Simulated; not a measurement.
# O11I3K9Mo2Zn2, r2SCAN +U: a self-consistent calculation at fixed positions

Program: an electronic-structure code (development build), plane waves with its own PAW datasets. The cell is a stack of two films. It was generated, and needn't be a real material.

## Input

Lengths are in Å, energies in eV and positions fractional. Keys for the starting density, mixing and convergence are left out.

```yaml
crystal:
  lattice:
    - [4.956739, -0.004914, -0.069485]
    - [-0.017238, 5.076536, 0.021453]
    - [-0.31326, 0.097836, 22.617225]
  atoms:
    - { symbol: O, position: [0.532599, 0.825559, 0.0626] }
    - { symbol: O, position: [0.54984, 0.839377, 0.317908] }
    - { symbol: O, position: [0.524841, 0.825524, 0.569299] }
    - { symbol: I, position: [0.01854, 0.329698, 0.188888] }
    - { symbol: I, position: [0.020025, 0.338216, 0.440848] }
    - { symbol: I, position: [0.020057, 0.311992, 0.698356] }
    - { symbol: K, position: [0.029419, 0.829176, 0.062806] }
    - { symbol: K, position: [0.031324, 0.834489, 0.316548] }
    - { symbol: K, position: [0.004114, 0.829768, 0.569856] }
    - { symbol: K, position: [0.523403, 0.323709, 0.063592] }
    - { symbol: K, position: [0.530332, 0.328778, 0.317818] }
    - { symbol: K, position: [0.521291, 0.324609, 0.569613] }
    - { symbol: K, position: [0.520011, 0.841677, 0.188182] }
    - { symbol: K, position: [0.526886, 0.821934, 0.444046] }
    - { symbol: K, position: [0.518855, 0.825885, 0.696505] }
    - { symbol: Mo, position: [0.57619, 0.401078, 0.842262] }
    - { symbol: Mo, position: [0.079312, 0.407355, 0.926032] }
    - { symbol: Zn, position: [0.076462, 0.900914, 0.814078] }
    - { symbol: Zn, position: [0.576434, 0.910982, 0.955012] }
    - { symbol: O, position: [0.729601, 0.667511, 0.79683] }
    - { symbol: O, position: [0.429521, 0.158157, 0.796219] }
    - { symbol: O, position: [0.918473, 0.15513, 0.967637] }
    - { symbol: O, position: [0.226907, 0.676725, 0.968944] }
    - { symbol: O, position: [0.888117, 0.178673, 0.857969] }
    - { symbol: O, position: [0.274619, 0.63412, 0.858293] }
    - { symbol: O, position: [0.772304, 0.621139, 0.909412] }
    - { symbol: O, position: [0.374562, 0.185938, 0.909583] }
kpoints:
  mp_grid: { grid: [4, 4, 1], shift: [0.0, 0.0, 0.0] }
magnetization:
  spin_polarized: false
scf:
  occupations: { method: cold, width: 0.0379 }
  lower_state_search: "off"
hamiltonian:
  pseudopotentials: { kind: paw }
  xc: r2scan
  hubbard:
    projectors: all-electron-ortho-atomic
    sites: [{ species: Mo, l: d, u: 2.15, j: 0.73 }]
basis:
  ecutwfc: 500
```

## Result

- Free energy: -59317.8161 eV per cell, -2196.9562 eV per atom (its zero depends on the PAW datasets)
- Energy extrapolated to zero smearing: -59317.8167 eV per cell
- Valence electrons: 250
- k-points at the start of the run: 10
- Spin: not polarised

Electrons near each atom are the smooth valence density's integral over a sphere (radii in Å: O 0.95, I 1.40, K 1.40, Mo 1.40, Zn 1.40). The spheres may overlap, only waves up to 11 Å⁻¹ are summed, and the values aren't ionic charges.

| Atom | Electrons |
|---|---|
| O 1 | 5.58 |
| O 2 | 5.59 |
| O 3 | 5.59 |
| I 4 | 15.15 |
| I 5 | 15.15 |
| I 6 | 15.13 |
| K 7 | 7.97 |
| K 8 | 7.94 |
| K 9 | 7.94 |
| K 10 | 7.90 |
| K 11 | 7.91 |
| K 12 | 7.90 |
| K 13 | 7.84 |
| K 14 | 7.85 |
| K 15 | 7.86 |
| Mo 16 | 13.63 |
| Mo 17 | 13.82 |
| Zn 18 | 11.33 |
| Zn 19 | 11.26 |
| O 20 | 5.69 |
| O 21 | 5.73 |
| O 22 | 5.75 |
| O 23 | 5.72 |
| O 24 | 5.77 |
| O 25 | 5.78 |
| O 26 | 5.80 |
| O 27 | 5.80 |

Eigenvalues of the Hubbard occupation matrices (for one spin):

- Mo 16 4d: 0.38 0.39 0.39 0.40 0.41
- Mo 17 4d: 0.36 0.38 0.40 0.41 0.42

Long-wave Fourier components of the smooth valence density, as its integral over the cell times exp(-iG·r), in electrons:

| h k l | d, Å | Re | Im |
|---|---|---|---|
| 0 0 1 | 22.610 | 36.7 | 32.2 |
| 0 0 2 | 11.305 | 4.60 | 37.9 |
| 0 0 3 | 7.537 | -13.2 | 17.4 |
| 0 0 4 | 5.652 | -9.93 | 6.36 |
| 0 1 0 | 5.076 | -2.98 | -5.73 |
| 0 1 1 | 4.962 | 4.00 | -2.76 |
| 1 0 0 | 4.955 | 3.46 | 2.04 |
| 0 1 -1 | 4.944 | -5.14 | 4.17 |
| 1 0 -1 | 4.869 | -2.72 | -2.83 |
| 1 0 1 | 4.812 | -1.60 | -0.52 |
| 0 1 2 | 4.646 | 6.24 | 0.78 |
| 0 1 -2 | 4.616 | -2.29 | 17.0 |
| 1 0 -2 | 4.586 | -6.41 | -0.86 |
| 0 0 5 | 4.522 | 0.44 | 0.27 |

This state isn't known to be the ground state.
